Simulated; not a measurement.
# Br4Zn8N4, a composed functional: a self-consistent calculation at fixed positions

Program: an electronic-structure code (development build), plane waves with its own PAW datasets. The cell is a slab in vacuum. It was generated, and needn't be a real material.

## Input

Lengths are in Å, energies in eV and positions fractional. Keys for the starting density, mixing and convergence are left out.

```yaml
crystal:
  lattice:
    - [5.967158, 0.0, 0.0]
    - [0.098757, 6.169306, 0.0]
    - [0.0, 0.0, 18.204539]
  atoms:
    - { symbol: Br, position: [0.414003, 0.409973, 0.321639] }
    - { symbol: Br, position: [0.894184, 0.601194, 0.428493] }
    - { symbol: Br, position: [0.898956, 0.079581, 0.104899] }
    - { symbol: Br, position: [0.430171, 0.95453, 0.206454] }
    - { symbol: Zn, position: [0.322078, 0.590992, 0.01557] }
    - { symbol: Zn, position: [0.896994, 0.379403, 0.283894] }
    - { symbol: Zn, position: [0.845345, 0.881979, 0.223018] }
    - { symbol: Zn, position: [0.308836, 0.154913, 0.065289] }
    - { symbol: Zn, position: [0.669363, 0.476745, 0.126243] }
    - { symbol: Zn, position: [0.201382, 0.526611, 0.170489] }
    - { symbol: Zn, position: [0.189996, 0.039765, 0.361139] }
    - { symbol: Zn, position: [0.709606, 0.996871, 0.374144] }
    - { symbol: "N", position: [0.388448, 0.440447, 0.094702] }
    - { symbol: "N", position: [0.90585, 0.604801, 0.204563] }
    - { symbol: "N", position: [0.930169, 0.097979, 0.309421] }
    - { symbol: "N", position: [0.44188, 0.961395, 0.432587] }
kpoints:
  mp_grid: { grid: [3, 3, 1], shift: [0.0, 0.5, 0.0] }
magnetization:
  spin_polarized: false
scf:
  occupations: { method: methfessel_paxton, width: 0.0234 }
  lower_state_search: "off"
hamiltonian:
  pseudopotentials: { kind: paw }
  xc: { exchange: r2scan, correlation: pbesol }
basis:
  ecutwfc: 500
```

## Result

- Free energy: -39382.7406 eV per cell, -2461.4213 eV per atom (its zero depends on the PAW datasets)
- Energy extrapolated to zero smearing: -39382.7407 eV per cell
- Valence electrons: 144
- k-points at the start of the run: 5
- Spin: not polarised

Electrons near each atom are the smooth valence density's integral over a sphere (radii in Å: Br 1.40, Zn 1.40, N 1.02). The spheres may overlap, only waves up to 11 Å⁻¹ are summed, and the values aren't ionic charges.

| Atom | Electrons |
|---|---|
| Br 1 | 6.08 |
| Br 2 | 6.00 |
| Br 3 | 6.17 |
| Br 4 | 6.15 |
| Zn 5 | 11.49 |
| Zn 6 | 11.62 |
| Zn 7 | 11.76 |
| Zn 8 | 11.16 |
| Zn 9 | 11.50 |
| Zn 10 | 11.63 |
| Zn 11 | 11.49 |
| Zn 12 | 11.58 |
| N 13 | 5.21 |
| N 14 | 4.96 |
| N 15 | 5.06 |
| N 16 | 4.42 |

Long-wave Fourier components of the smooth valence density, as its integral over the cell times exp(-iG·r), in electrons:

| h k l | d, Å | Re | Im |
|---|---|---|---|
| 0 0 1 | 18.204 | 17.2 | -99.5 |
| 0 0 2 | 9.102 | -17.1 | -7.68 |
| 0 1 0 | 6.169 | -1.64 | -6.36 |
| 0 0 3 | 6.068 | 9.67 | -23.9 |
| 1 0 0 | 5.966 | 4.56 | -3.34 |
| 0 1 1 | 5.843 | -31.3 | -3.94 |
| 0 1 -1 | 5.843 | -19.2 | -0.50 |
| 1 0 1 | 5.670 | -2.68 | -30.3 |
| 1 0 -1 | 5.670 | -18.9 | -6.73 |
| 0 1 2 | 5.107 | -1.12 | 29.1 |
| 0 1 -2 | 5.107 | -3.82 | -27.5 |
| 1 0 2 | 4.990 | -30.3 | -14.3 |
| 1 0 -2 | 4.990 | -13.5 | -29.5 |
| 0 0 4 | 4.551 | -16.1 | -6.56 |

This state isn't known to be the ground state.
